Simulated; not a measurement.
# Ho3Ag3Ge3, PBE: a self-consistent calculation at fixed positions

Program: an electronic-structure code (development build), plane waves with its own PAW datasets. The cell is strained, with displaced atoms. It was generated, and needn't be a real material.

## Input

Lengths are in Å, energies in eV and positions fractional. Keys for the starting density, mixing and convergence are left out.

```yaml
crystal:
  lattice:
    - [7.456755, 0.067281, 0.073636]
    - [-3.67011, 6.346443, 0.12187]
    - [0.043503, 0.108253, 4.140316]
  atoms:
    - { symbol: Ho, position: [0.571722, 0.979975, 0.026449], spin: 4.0 }
    - { symbol: Ho, position: [0.410453, 0.434888, 0.005908], spin: 4.0 }
    - { symbol: Ho, position: [0.999563, 0.575603, 0.998295], spin: 4.0 }
    - { symbol: Ag, position: [0.340944, 0.66186, 0.472255] }
    - { symbol: Ag, position: [0.682556, 0.314171, 0.536341] }
    - { symbol: Ag, position: [0.992828, 0.976813, 0.004861] }
    - { symbol: Ge, position: [0.258467, 0.995072, 0.516189] }
    - { symbol: Ge, position: [0.740223, 0.749414, 0.51969] }
    - { symbol: Ge, position: [0.003394, 0.247581, 0.524843] }
kpoints:
  mp_grid: { grid: [3, 3, 4], shift: [0.0, 0.0, 0.0] }
magnetization:
  spin_polarized: true
scf:
  occupations: { method: fermi_dirac }
hamiltonian:
  pseudopotentials: { kind: paw }
  xc: pbe
basis:
  ecutwfc: 420
```

## Result

- Free energy: -69617.7669 eV per cell, -7735.3074 eV per atom (its zero depends on the PAW datasets)
- Energy extrapolated to zero smearing: -69617.5806 eV per cell
- Valence electrons: 162
- k-points at the start of the run: 19
- Spin: collinear
- Total spin moment of the cell: about 10.6 μB

Electrons near each atom are the smooth valence density's integral over a sphere (radii in Å: Ho 1.40, Ag 1.40, Ge 1.40). The spheres may overlap, only waves up to 11 Å⁻¹ are summed, and the values aren't ionic charges. The spin moments are the program's own, from other spheres that don't overlap.

| Atom | Electrons | Spin moment, μB |
|---|---|---|
| Ho 1 | 18.91 | 3.50 |
| Ho 2 | 18.85 | 3.48 |
| Ho 3 | 18.86 | 3.50 |
| Ag 4 | 18.30 | 0.00 |
| Ag 5 | 18.19 | 0.00 |
| Ag 6 | 18.14 | 0.00 |
| Ge 7 | 12.79 | -0.01 |
| Ge 8 | 12.84 | 0.00 |
| Ge 9 | 12.83 | 0.00 |

Long-wave Fourier components of the smooth valence density, as its integral over the cell times exp(-iG·r), in electrons:

| h k l | d, Å | Re | Im |
|---|---|---|---|
| 1 0 0 | 6.484 | -1.84 | -0.06 |
| 1 -1 0 | 6.387 | -3.61 | 6.33 |
| 0 1 0 | 6.373 | -1.08 | 5.15 |
| 0 0 1 | 4.136 | 0.17 | 1.52 |
| 2 -1 0 | 3.727 | 13.8 | -14.5 |
| 1 1 0 | 3.719 | 12.3 | 4.99 |
| 1 -2 0 | 3.664 | 12.6 | -4.59 |
| 1 0 1 | 3.557 | 2.56 | 2.46 |
| 0 1 1 | 3.553 | 8.93 | 3.85 |
| 1 -1 -1 | 3.485 | 2.90 | -2.02 |
| 1 -1 1 | 3.458 | 13.5 | 0.23 |
| 1 0 -1 | 3.421 | 11.1 | -5.33 |
| 0 1 -1 | 3.392 | -1.84 | 6.49 |
| 2 0 0 | 3.242 | 18.0 | 4.49 |

This state isn't known to be the ground state. An open f shell has many self-consistent states, and a run often ends in a higher one.
